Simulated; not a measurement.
# SmH2, PBEsol: a self-consistent calculation at fixed positions

Program: an electronic-structure code (development build), plane waves with its own PAW datasets. The cell matches entry 9009040 of the Crystallography Open Database, at 1.010 times its volume per atom.

## Input

Lengths are in Å, energies in eV and positions fractional. Keys for the starting density, mixing and convergence are left out.

```yaml
crystal:
  lattice:
    - [0.0, 2.697285, 2.697285]
    - [2.697285, 0.0, 2.697285]
    - [2.697285, 2.697285, 0.0]
  atoms:
    - { symbol: Sm, position: [0.0, 0.0, 0.0] }
    - { symbol: H, position: [0.25, 0.25, 0.25] }
    - { symbol: H, position: [0.75, 0.75, 0.75] }
kpoints:
  mp_grid: { grid: [6, 6, 6], shift: [0.0, 0.0, 0.0] }
magnetization:
  spin_polarized: false
scf:
  occupations: { method: fermi_dirac }
  lower_state_search: "off"
hamiltonian:
  pseudopotentials: { kind: paw }
  xc: pbesol
basis:
  ecutwfc: 420
```

## Result

- Free energy: -8173.5842 eV per cell, -2724.5281 eV per atom (its zero depends on the PAW datasets)
- Energy extrapolated to zero smearing: -8173.1910 eV per cell
- Valence electrons: 18
- k-points at the start of the run: 16
- Spin: not polarised

Electrons near each atom are the smooth valence density's integral over a sphere (radii in Å: Sm 1.40, H 0.66). The spheres may overlap, only waves up to 11 Å⁻¹ are summed, and the values aren't ionic charges.

| Atom | Electrons |
|---|---|
| Sm 1 | 13.68 |
| H 2 | 0.66 |
| H 3 | 0.66 |

Long-wave Fourier components of the smooth valence density, as its integral over the cell times exp(-iG·r), in electrons:

| h k l | d, Å | Re | Im |
|---|---|---|---|
| 0 1 0 | 3.115 | 8.95 | 0.00 |
| 1 0 0 | 3.115 | 8.95 | 0.00 |
| 0 0 1 | 3.115 | 8.95 | 0.00 |
| 1 1 1 | 3.115 | 8.95 | 0.00 |
| 0 1 1 | 2.697 | 6.40 | 0.00 |
| 1 0 1 | 2.697 | 6.40 | 0.00 |
| 1 1 0 | 2.697 | 6.40 | 0.00 |
| 0 1 -1 | 1.907 | 5.56 | 0.00 |
| 1 0 -1 | 1.907 | 5.56 | 0.00 |
| 1 1 2 | 1.907 | 5.56 | 0.00 |
| 1 2 1 | 1.907 | 5.56 | 0.00 |
| 1 -1 0 | 1.907 | 5.56 | 0.00 |
| 2 1 1 | 1.907 | 5.56 | 0.00 |
| 2 2 1 | 1.627 | 3.27 | 0.00 |

This state isn't known to be the ground state.
